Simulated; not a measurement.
# Tl2Cl8Cs2, r2SCAN: a self-consistent calculation at fixed positions

Program: an electronic-structure code (development build), plane waves with its own PAW datasets. The cell is a known structure type with other elements put in, then strained and with its atoms displaced. It was generated, and needn't be a real material.

## Input

Lengths are in Å, energies in eV and positions fractional. Keys for the starting density, mixing and convergence are left out.

```yaml
crystal:
  lattice:
    - [-0.0795, 7.109154, 0.030908]
    - [7.257195, -0.0795, -0.109701]
    - [3.710829, 3.480459, -7.895252]
  atoms:
    - { symbol: Tl, position: [0.382414, 0.115503, 0.73896] }
    - { symbol: Tl, position: [0.597365, 0.873738, 0.25893] }
    - { symbol: Cl, position: [0.690826, 0.365568, 0.592294] }
    - { symbol: Cl, position: [0.884404, 0.724461, 0.06964] }
    - { symbol: Cl, position: [0.214381, 0.040899, 0.575048] }
    - { symbol: Cl, position: [0.538128, 0.206597, 0.080913] }
    - { symbol: Cl, position: [0.284106, 0.607938, 0.409372] }
    - { symbol: Cl, position: [0.133349, 0.279308, 0.903521] }
    - { symbol: Cl, position: [0.775651, 0.956379, 0.416842] }
    - { symbol: Cl, position: [0.419094, 0.79138, 0.924364] }
    - { symbol: Cs, position: [0.85629, 0.632639, 0.739284] }
    - { symbol: Cs, position: [0.127576, 0.372209, 0.260787] }
kpoints:
  mp_grid: { grid: [3, 3, 3], shift: [0.0, 0.0, 0.0] }
magnetization:
  spin_polarized: false
scf:
  occupations: { method: fermi_dirac, width: 0.0135 }
  lower_state_search: "off"
hamiltonian:
  pseudopotentials: { kind: paw }
  xc: r2scan
basis:
  ecutwfc: 500
```

## Result

- Free energy: -42973.0635 eV per cell, -3581.0886 eV per atom (its zero depends on the PAW datasets)
- Energy extrapolated to zero smearing: -42973.0635 eV per cell
- Valence electrons: 100
- k-points at the start of the run: 14
- Spin: not polarised

Electrons near each atom are the smooth valence density's integral over a sphere (radii in Å: Tl 1.40, Cl 1.28, Cs 1.40). The spheres may overlap, only waves up to 11 Å⁻¹ are summed, and the values aren't ionic charges.

| Atom | Electrons |
|---|---|
| Tl 1 | 11.28 |
| Tl 2 | 11.14 |
| Cl 3 | 6.24 |
| Cl 4 | 6.14 |
| Cl 5 | 6.22 |
| Cl 6 | 6.19 |
| Cl 7 | 6.21 |
| Cl 8 | 6.17 |
| Cl 9 | 6.20 |
| Cl 10 | 6.24 |
| Cs 11 | 6.71 |
| Cs 12 | 6.72 |

Long-wave Fourier components of the smooth valence density, as its integral over the cell times exp(-iG·r), in electrons:

| h k l | d, Å | Re | Im |
|---|---|---|---|
| 0 0 1 | 7.853 | -1.96 | 0.52 |
| 0 1 1 | 6.663 | 9.30 | 1.71 |
| 0 1 0 | 6.510 | 10.6 | 0.06 |
| 1 0 0 | 6.495 | -11.7 | -2.84 |
| 1 0 1 | 6.455 | 8.12 | -0.16 |
| 1 -1 0 | 5.133 | -1.78 | -1.04 |
| 1 1 1 | 5.022 | 3.19 | 0.28 |
| 1 -1 -1 | 4.352 | -29.7 | -2.47 |
| 0 1 2 | 4.308 | -11.8 | 0.11 |
| 1 1 2 | 4.260 | 27.7 | 2.41 |
| 1 -1 1 | 4.244 | 28.5 | 0.27 |
| 1 0 -1 | 4.232 | -9.16 | -1.44 |
| 1 1 0 | 4.202 | -26.8 | -0.03 |
| 1 0 2 | 4.199 | 14.7 | 1.48 |

This state isn't known to be the ground state.
